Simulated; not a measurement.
# Er2Co4Sb4, PBE: a self-consistent calculation at fixed positions

Program: an electronic-structure code (development build), plane waves with its own PAW datasets. The cell is disordered. It was generated, and needn't be a real material.

## Input

Lengths are in Å, energies in eV and positions fractional. Keys for the starting density, mixing and convergence are left out.

```yaml
crystal:
  lattice:
    - [5.191379, 0.900103, -0.476492]
    - [-0.32455, 6.218726, -1.076007]
    - [-0.68129, 0.159157, 6.686859]
  atoms:
    - { symbol: Er, position: [0.31518, 0.077812, 0.693885] }
    - { symbol: Er, position: [0.759134, 0.972939, 0.382946] }
    - { symbol: Co, position: [0.166215, 0.059578, 0.089508] }
    - { symbol: Co, position: [0.55445, 0.543711, 0.730531] }
    - { symbol: Co, position: [0.27805, 0.763548, 0.322387] }
    - { symbol: Co, position: [0.772361, 0.860473, 0.940775] }
    - { symbol: Sb, position: [0.026022, 0.599551, 0.611896] }
    - { symbol: Sb, position: [0.34716, 0.356667, 0.371276] }
    - { symbol: Sb, position: [0.795482, 0.405811, 0.244618] }
    - { symbol: Sb, position: [0.11852, 0.490228, 0.999347] }
kpoints:
  mp_grid: { grid: [4, 3, 3], shift: [0.0, 0.0, 0.5] }
magnetization:
  spin_polarized: false
scf:
  occupations: { method: fermi_dirac }
  lower_state_search: "off"
hamiltonian:
  pseudopotentials: { kind: paw }
  xc: pbe
basis:
  ecutwfc: 420
```

## Result

- Free energy: -70608.3371 eV per cell, -7060.8337 eV per atom (its zero depends on the PAW datasets)
- Energy extrapolated to zero smearing: -70607.5862 eV per cell
- Valence electrons: 172
- k-points at the start of the run: 19
- Spin: not polarised

Electrons near each atom are the smooth valence density's integral over a sphere (radii in Å: Er 1.40, Co 1.39, Sb 1.40). The spheres may overlap, only waves up to 11 Å⁻¹ are summed, and the values aren't ionic charges.

| Atom | Electrons |
|---|---|
| Er 1 | 19.99 |
| Er 2 | 20.06 |
| Co 3 | 16.40 |
| Co 4 | 16.32 |
| Co 5 | 16.51 |
| Co 6 | 16.27 |
| Sb 7 | 13.28 |
| Sb 8 | 13.50 |
| Sb 9 | 13.28 |
| Sb 10 | 13.25 |

Long-wave Fourier components of the smooth valence density, as its integral over the cell times exp(-iG·r), in electrons:

| h k l | d, Å | Re | Im |
|---|---|---|---|
| 0 0 1 | 6.560 | -7.65 | -10.0 |
| 0 1 0 | 6.219 | 5.28 | 9.91 |
| 1 0 0 | 5.168 | 3.77 | -15.0 |
| 0 1 -1 | 4.809 | 8.80 | 7.38 |
| 1 0 -1 | 4.442 | 14.6 | 14.7 |
| 0 1 1 | 4.266 | -1.50 | -7.73 |
| 1 1 0 | 4.207 | -13.5 | 5.68 |
| 1 1 -1 | 3.957 | -15.7 | 7.73 |
| 1 -1 0 | 3.777 | 13.6 | -4.59 |
| 1 0 1 | 3.761 | 17.8 | -11.0 |
| 1 -1 -1 | 3.348 | -3.15 | -14.3 |
| 0 0 2 | 3.280 | -14.5 | 9.21 |
| 1 1 1 | 3.234 | -1.90 | -33.4 |
| 1 -1 1 | 3.203 | 29.6 | 19.9 |

This state isn't known to be the ground state.
